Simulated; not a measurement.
# Pb4Mg4Ba2, r2SCAN: a self-consistent calculation at fixed positions

Program: an electronic-structure code (development build), plane waves with its own PAW datasets. The cell is strained, with displaced atoms. It was generated, and needn't be a real material.

## Input

Lengths are in Å, energies in eV and positions fractional. Keys for the starting density, mixing and convergence are left out.

```yaml
crystal:
  lattice:
    - [5.004504, -0.026207, -0.010706]
    - [-0.026207, 4.931091, -0.026127]
    - [-0.02593, -0.06328, 11.914021]
  atoms:
    - { symbol: Pb, position: [0.968902, 0.475919, 0.871702] }
    - { symbol: Pb, position: [0.490429, 0.014988, 0.130884] }
    - { symbol: Mg, position: [0.012192, 0.002895, 0.001552] }
    - { symbol: Mg, position: [0.509035, 0.472469, 0.002513] }
    - { symbol: Mg, position: [0.994422, 0.503818, 0.637743] }
    - { symbol: Mg, position: [0.49389, 0.990023, 0.365111] }
    - { symbol: Ba, position: [0.008523, 0.479942, 0.254853] }
    - { symbol: Ba, position: [0.522864, 0.013778, 0.738011] }
    - { symbol: Pb, position: [0.998674, 0.99287, 0.492424] }
    - { symbol: Pb, position: [0.49642, 0.47975, 0.509283] }
kpoints:
  mp_grid: { grid: [4, 4, 2], shift: [0.5, 0.5, 0.0] }
magnetization:
  spin_polarized: false
scf:
  occupations: { method: fermi_dirac }
  lower_state_search: "off"
hamiltonian:
  pseudopotentials: { kind: paw }
  xc: r2scan
basis:
  ecutwfc: 500
```

## Result

- Free energy: -67322.6603 eV per cell, -6732.2660 eV per atom (its zero depends on the PAW datasets)
- Energy extrapolated to zero smearing: -67322.6037 eV per cell
- Valence electrons: 116
- k-points at the start of the run: 16
- Spin: not polarised

Electrons near each atom are the smooth valence density's integral over a sphere (radii in Å: Pb 1.40, Mg 1.40, Ba 1.40). The spheres may overlap, only waves up to 11 Å⁻¹ are summed, and the values aren't ionic charges.

| Atom | Electrons |
|---|---|
| Pb 1 | 12.26 |
| Pb 2 | 12.27 |
| Mg 3 | 8.88 |
| Mg 4 | 8.91 |
| Mg 5 | 8.96 |
| Mg 6 | 8.96 |
| Ba 7 | 7.35 |
| Ba 8 | 7.36 |
| Pb 9 | 12.15 |
| Pb 10 | 12.15 |

Long-wave Fourier components of the smooth valence density, as its integral over the cell times exp(-iG·r), in electrons:

| h k l | d, Å | Re | Im |
|---|---|---|---|
| 0 0 1 | 11.913 | -2.60 | -0.16 |
| 0 0 2 | 5.957 | 22.8 | -1.28 |
| 1 0 0 | 5.004 | -0.15 | 1.71 |
| 0 1 0 | 4.931 | 0.29 | -5.82 |
| 1 0 -1 | 4.621 | 3.95 | -14.0 |
| 1 0 1 | 4.606 | -3.22 | 15.9 |
| 0 1 -1 | 4.573 | -0.90 | 14.2 |
| 0 1 1 | 4.539 | 0.10 | -20.0 |
| 0 0 3 | 3.971 | -2.97 | -0.19 |
| 1 0 -2 | 3.840 | 1.70 | -7.10 |
| 1 0 2 | 3.823 | -1.76 | 5.53 |
| 0 1 -2 | 3.818 | 0.22 | 1.03 |
| 0 1 2 | 3.779 | 0.18 | -3.28 |
| 1 -1 0 | 3.531 | -8.77 | -4.40 |

This state isn't known to be the ground state.
